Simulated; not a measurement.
# Cl8SbI3, PBE: a self-consistent calculation at fixed positions

Program: an electronic-structure code (development build), plane waves with its own PAW datasets. The cell is strained, with displaced atoms. It was generated, and needn't be a real material.

## Input

Lengths are in Å, energies in eV and positions fractional. Keys for the starting density, mixing and convergence are left out.

```yaml
crystal:
  lattice:
    - [6.9492, -0.011616, 0.030064]
    - [1.009362, 6.89917, 0.001007]
    - [0.985785, 0.073208, 7.571703]
  atoms:
    - { symbol: Cl, position: [0.496462, 0.249521, 0.926383] }
    - { symbol: Cl, position: [0.498627, 0.758574, 0.081862] }
    - { symbol: Cl, position: [0.849791, 0.215556, 0.489575] }
    - { symbol: Cl, position: [0.172512, 0.785147, 0.518111] }
    - { symbol: Cl, position: [0.71883, 0.70369, 0.426511] }
    - { symbol: Cl, position: [0.289798, 0.297182, 0.560035] }
    - { symbol: Sb, position: [0.999019, 0.500658, 0.501253] }
    - { symbol: I, position: [0.995779, 0.006006, 0.008781] }
    - { symbol: I, position: [0.655297, 0.246717, 0.167515] }
    - { symbol: I, position: [0.348081, 0.766692, 0.828062] }
    - { symbol: Cl, position: [0.100191, 0.473175, 0.196709] }
    - { symbol: Cl, position: [0.886313, 0.527489, 0.80388] }
kpoints:
  mp_grid: { grid: [3, 3, 3], shift: [0.0, 0.5, 0.5] }
magnetization:
  spin_polarized: false
scf:
  occupations: { method: gaussian, width: 0.0294 }
  lower_state_search: "off"
hamiltonian:
  pseudopotentials: { kind: paw }
  xc: pbe
basis:
  ecutwfc: 420
```

## Result

- Free energy: -37663.5301 eV per cell, -3138.6275 eV per atom (its zero depends on the PAW datasets)
- Energy extrapolated to zero smearing: -37663.5301 eV per cell
- Valence electrons: 122
- k-points at the start of the run: 14
- Spin: not polarised

Electrons near each atom are the smooth valence density's integral over a sphere (radii in Å: Cl 1.28, Sb 1.40, I 1.40). The spheres may overlap, only waves up to 11 Å⁻¹ are summed, and the values aren't ionic charges.

| Atom | Electrons |
|---|---|
| Cl 1 | 6.22 |
| Cl 2 | 6.21 |
| Cl 3 | 6.22 |
| Cl 4 | 6.18 |
| Cl 5 | 6.22 |
| Cl 6 | 6.21 |
| Sb 7 | 13.26 |
| I 8 | 14.99 |
| I 9 | 15.03 |
| I 10 | 15.00 |
| Cl 11 | 6.23 |
| Cl 12 | 6.22 |

Long-wave Fourier components of the smooth valence density, as its integral over the cell times exp(-iG·r), in electrons:

| h k l | d, Å | Re | Im |
|---|---|---|---|
| 0 0 1 | 7.567 | 8.12 | -1.01 |
| 0 1 0 | 6.901 | -8.73 | -0.55 |
| 1 0 0 | 6.819 | 12.2 | 0.48 |
| 1 0 1 | 5.431 | 2.48 | 0.18 |
| 1 1 0 | 5.232 | 14.2 | -2.21 |
| 0 1 1 | 5.123 | 6.53 | -0.61 |
| 0 1 -1 | 5.075 | 40.8 | -1.03 |
| 1 0 -1 | 4.765 | -33.3 | 2.05 |
| 1 -1 0 | 4.541 | -24.4 | 0.00 |
| 1 1 1 | 4.538 | 41.1 | -0.55 |
| 1 1 -1 | 4.102 | 17.0 | 0.38 |
| 1 -1 1 | 4.041 | 8.77 | -1.38 |
| 0 0 2 | 3.784 | 22.1 | -1.99 |
| 1 -1 -1 | 3.762 | 8.21 | 1.25 |

This state isn't known to be the ground state.
